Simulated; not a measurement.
# Nb2O8La2, r2SCAN: a self-consistent calculation at fixed positions

Program: an electronic-structure code (development build), plane waves with its own PAW datasets. The cell is strained, with displaced atoms. It was generated, and needn't be a real material.

## Input

Lengths are in Å, energies in eV and positions fractional. Keys for the starting density, mixing and convergence are left out.

```yaml
crystal:
  lattice:
    - [0.028675, 5.444251, -0.015445]
    - [5.482236, 0.028675, -0.079548]
    - [2.841381, 2.753147, -6.004507]
  atoms:
    - { symbol: Nb, position: [0.002852, 0.011273, 0.998627] }
    - { symbol: Nb, position: [0.75466, 0.258216, 0.49537] }
    - { symbol: O, position: [0.247465, 0.329302, 0.832558] }
    - { symbol: O, position: [0.076622, 0.169771, 0.340243] }
    - { symbol: O, position: [0.927906, 0.842294, 0.835327] }
    - { symbol: O, position: [0.596814, 0.495811, 0.327275] }
    - { symbol: O, position: [0.506506, 0.923867, 0.669218] }
    - { symbol: O, position: [0.662056, 0.072348, 0.172081] }
    - { symbol: O, position: [0.828079, 0.408239, 0.673884] }
    - { symbol: O, position: [0.16872, 0.754629, 0.161663] }
    - { symbol: La, position: [0.492911, 0.496279, 0.998495] }
    - { symbol: La, position: [0.239122, 0.748422, 0.492718] }
kpoints:
  mp_grid: { grid: [4, 4, 3], shift: [0.5, 0.0, 0.0] }
magnetization:
  spin_polarized: false
scf:
  occupations: { method: fermi_dirac }
  lower_state_search: "off"
hamiltonian:
  pseudopotentials: { kind: paw }
  xc: r2scan
basis:
  ecutwfc: 500
```

## Result

- Free energy: -26225.1504 eV per cell, -2185.4292 eV per atom (its zero depends on the PAW datasets)
- Energy extrapolated to zero smearing: -26225.1504 eV per cell
- Valence electrons: 96
- k-points at the start of the run: 24
- Spin: not polarised

Electrons near each atom are the smooth valence density's integral over a sphere (radii in Å: Nb 1.40, O 0.95, La 1.40). The spheres may overlap, only waves up to 11 Å⁻¹ are summed, and the values aren't ionic charges.

| Atom | Electrons |
|---|---|
| Nb 1 | 12.15 |
| Nb 2 | 12.19 |
| O 3 | 5.79 |
| O 4 | 5.79 |
| O 5 | 5.71 |
| O 6 | 5.77 |
| O 7 | 5.73 |
| O 8 | 5.75 |
| O 9 | 5.74 |
| O 10 | 5.76 |
| La 11 | 8.09 |
| La 12 | 8.09 |

Long-wave Fourier components of the smooth valence density, as the integral over the cell of the density times exp(-iG·r), in electrons:

| h k l | d, Å | Re | Im |
|---|---|---|---|
| 0 0 1 | 5.955 | 0.33 | -0.30 |
| 0 1 1 | 5.034 | 5.69 | 4.87 |
| 1 0 1 | 4.961 | 4.20 | -5.31 |
| 1 0 0 | 4.941 | 5.57 | 4.56 |
| 0 1 0 | 4.925 | 4.90 | -5.90 |
| 1 1 1 | 3.882 | -0.04 | 0.07 |
| 1 -1 0 | 3.842 | -0.44 | -0.12 |
| 1 1 2 | 3.289 | 24.3 | 1.03 |
| 0 1 2 | 3.260 | 7.72 | -7.31 |
| 1 -1 -1 | 3.253 | 23.6 | -0.08 |
| 1 1 0 | 3.217 | 23.3 | -0.79 |
| 1 0 2 | 3.216 | 8.30 | 6.87 |
| 1 -1 1 | 3.205 | 23.0 | 1.12 |
| 1 0 -1 | 3.200 | 6.16 | -8.35 |

This state isn't known to be the ground state.
